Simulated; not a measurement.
# Mg2Al4Br8, r2SCAN: a self-consistent calculation at fixed positions

Program: an electronic-structure code (development build), plane waves with its own PAW datasets. The cell is a known structure type with other elements put in, at an estimated volume. It was generated, and needn't be a real material.

## Input

Lengths are in Å, energies in eV and positions fractional. Keys for the starting density, mixing and convergence are left out.

```yaml
crystal:
  lattice:
    - [0.0, 5.290651, 5.290651]
    - [5.290651, 0.0, 5.290651]
    - [5.290651, 5.290651, 0.0]
  atoms:
    - { symbol: Mg, position: [0.0, 0.0, 0.0] }
    - { symbol: Mg, position: [0.25, 0.25, 0.25] }
    - { symbol: Al, position: [0.625, 0.625, 0.625] }
    - { symbol: Al, position: [0.125, 0.625, 0.625] }
    - { symbol: Al, position: [0.625, 0.625, 0.125] }
    - { symbol: Al, position: [0.625, 0.125, 0.625] }
    - { symbol: Br, position: [0.3873, 0.3873, 0.3873] }
    - { symbol: Br, position: [0.4119, 0.8627, 0.8627] }
    - { symbol: Br, position: [0.3873, 0.3873, 0.8381] }
    - { symbol: Br, position: [0.8627, 0.4119, 0.8627] }
    - { symbol: Br, position: [0.8381, 0.3873, 0.3873] }
    - { symbol: Br, position: [0.8627, 0.8627, 0.8627] }
    - { symbol: Br, position: [0.3873, 0.8381, 0.3873] }
    - { symbol: Br, position: [0.8627, 0.8627, 0.4119] }
kpoints:
  mp_grid: { grid: [3, 3, 3], shift: [0.0, 0.0, 0.0] }
magnetization:
  spin_polarized: false
scf:
  occupations: { method: fermi_dirac }
  lower_state_search: "off"
hamiltonian:
  pseudopotentials: { kind: paw }
  xc: r2scan
basis:
  ecutwfc: 500
```

## Result

- Free energy: -28355.6251 eV per cell, -2025.4018 eV per atom (its zero depends on the PAW datasets)
- Energy extrapolated to zero smearing: -28355.5296 eV per cell
- Valence electrons: 88
- k-points at the start of the run: 4
- Spin: not polarised

Electrons near each atom are the smooth valence density's integral over a sphere (radii in Å: Mg 1.40, Al 1.40, Br 1.40). The spheres may overlap, only waves up to 11 Å⁻¹ are summed, and the values aren't ionic charges.

| Atom | Electrons |
|---|---|
| Mg 1 | 9.00 |
| Mg 2 | 9.00 |
| Al 3 | 2.40 |
| Al 4 | 2.40 |
| Al 5 | 2.40 |
| Al 6 | 2.40 |
| Br 7 | 6.34 |
| Br 8 | 6.34 |
| Br 9 | 6.34 |
| Br 10 | 6.34 |
| Br 11 | 6.34 |
| Br 12 | 6.34 |
| Br 13 | 6.34 |
| Br 14 | 6.34 |

Long-wave Fourier components of the smooth valence density, as its integral over the cell times exp(-iG·r), in electrons:

| h k l | d, Å | Re | Im |
|---|---|---|---|
| 0 1 0 | 6.109 | 2.34 | -2.34 |
| 1 0 0 | 6.109 | 2.34 | -2.34 |
| 1 1 1 | 6.109 | 2.34 | 2.34 |
| 0 0 1 | 6.109 | 2.34 | -2.34 |
| 1 1 2 | 3.741 | 16.0 | 0.00 |
| 1 2 1 | 3.741 | 16.0 | 0.00 |
| 1 -1 0 | 3.741 | 16.0 | 0.00 |
| 2 1 1 | 3.741 | 16.0 | 0.00 |
| 0 1 -1 | 3.741 | 16.0 | 0.00 |
| 1 0 -1 | 3.741 | 16.0 | 0.00 |
| 1 2 2 | 3.190 | 7.46 | -7.46 |
| 2 1 2 | 3.190 | 7.46 | -7.46 |
| 2 2 1 | 3.190 | 7.46 | -7.46 |
| 0 1 2 | 3.190 | 7.46 | 7.46 |

This state isn't known to be the ground state.
